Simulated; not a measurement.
# C8Sc6Rh2, r2SCAN: a self-consistent calculation at fixed positions

Program: an electronic-structure code (development build), plane waves with its own PAW datasets. The cell is strained, with displaced atoms. It was generated, and needn't be a real material.

## Input

Lengths are in Å, energies in eV and positions fractional. Keys for the starting density, mixing and convergence are left out.

```yaml
crystal:
  lattice:
    - [5.554151, -0.002429, 0.001833]
    - [2.779733, -6.081125, 0.000146]
    - [1.536627, -0.001349, -5.337759]
  atoms:
    - { symbol: C, position: [0.288701, 0.259844, 0.924269] }
    - { symbol: C, position: [0.439462, 0.262496, 0.075498] }
    - { symbol: C, position: [0.726425, 0.74574, 0.071166] }
    - { symbol: C, position: [0.553362, 0.738464, 0.923855] }
    - { symbol: Sc, position: [0.305958, 0.379566, 0.507023] }
    - { symbol: Sc, position: [0.678822, 0.63296, 0.501655] }
    - { symbol: Sc, position: [0.753529, 0.998219, 0.763456] }
    - { symbol: Sc, position: [0.241626, 0.995181, 0.25856] }
    - { symbol: C, position: [0.039409, 0.743771, 0.427228] }
    - { symbol: C, position: [0.208142, 0.737123, 0.582806] }
    - { symbol: C, position: [0.96174, 0.255428, 0.580901] }
    - { symbol: C, position: [0.790078, 0.253055, 0.416538] }
    - { symbol: Rh, position: [0.265353, 0.011061, 0.732392] }
    - { symbol: Rh, position: [0.740328, 0.000701, 0.271877] }
    - { symbol: Sc, position: [0.188245, 0.620903, 0.00129] }
    - { symbol: Sc, position: [0.806471, 0.387051, 0.006827] }
kpoints:
  mp_grid: { grid: [4, 3, 4], shift: [0.0, 0.0, 0.0] }
magnetization:
  spin_polarized: false
scf:
  occupations: { method: tetrahedron }
  lower_state_search: "off"
hamiltonian:
  pseudopotentials: { kind: paw }
  xc: r2scan
basis:
  ecutwfc: 500
```

## Result

- Free energy: -27696.8547 eV per cell, -1731.0534 eV per atom (its zero depends on the PAW datasets)
- Valence electrons: 132
- k-points at the start of the run: 26
- Spin: not polarised

Electrons near each atom are the smooth valence density's integral over a sphere (radii in Å: C 1.06, Sc 1.40, Rh 1.40). The spheres may overlap, only waves up to 11 Å⁻¹ are summed, and the values aren't ionic charges.

| Atom | Electrons |
|---|---|
| C 1 | 4.35 |
| C 2 | 4.30 |
| C 3 | 4.21 |
| C 4 | 4.16 |
| Sc 5 | 9.93 |
| Sc 6 | 9.88 |
| Sc 7 | 9.99 |
| Sc 8 | 9.96 |
| C 9 | 4.22 |
| C 10 | 4.20 |
| C 11 | 4.11 |
| C 12 | 4.11 |
| Rh 13 | 16.74 |
| Rh 14 | 16.76 |
| Sc 15 | 9.93 |
| Sc 16 | 9.87 |

Long-wave Fourier components of the smooth valence density, as its integral over the cell times exp(-iG·r), in electrons:

| h k l | d, Å | Re | Im |
|---|---|---|---|
| 0 1 0 | 6.080 | 20.4 | 0.17 |
| 0 0 1 | 5.338 | -3.11 | 0.32 |
| 1 1 0 | 4.889 | -3.47 | 0.71 |
| 1 0 0 | 4.886 | -1.36 | -0.25 |
| 1 1 1 | 4.169 | 12.9 | -1.52 |
| 1 0 1 | 4.167 | 14.4 | 0.11 |
| 0 1 1 | 4.012 | -3.15 | -0.17 |
| 0 1 -1 | 4.011 | -4.53 | 0.11 |
| 1 2 0 | 3.229 | -2.35 | 0.17 |
| 1 -1 0 | 3.227 | 0.56 | 0.61 |
| 1 1 -1 | 3.222 | -12.2 | 2.71 |
| 1 0 -1 | 3.221 | -12.9 | 1.87 |
| 0 2 0 | 3.040 | 16.4 | -1.26 |
| 1 2 1 | 2.994 | -6.78 | -0.81 |

This state isn't known to be the ground state.
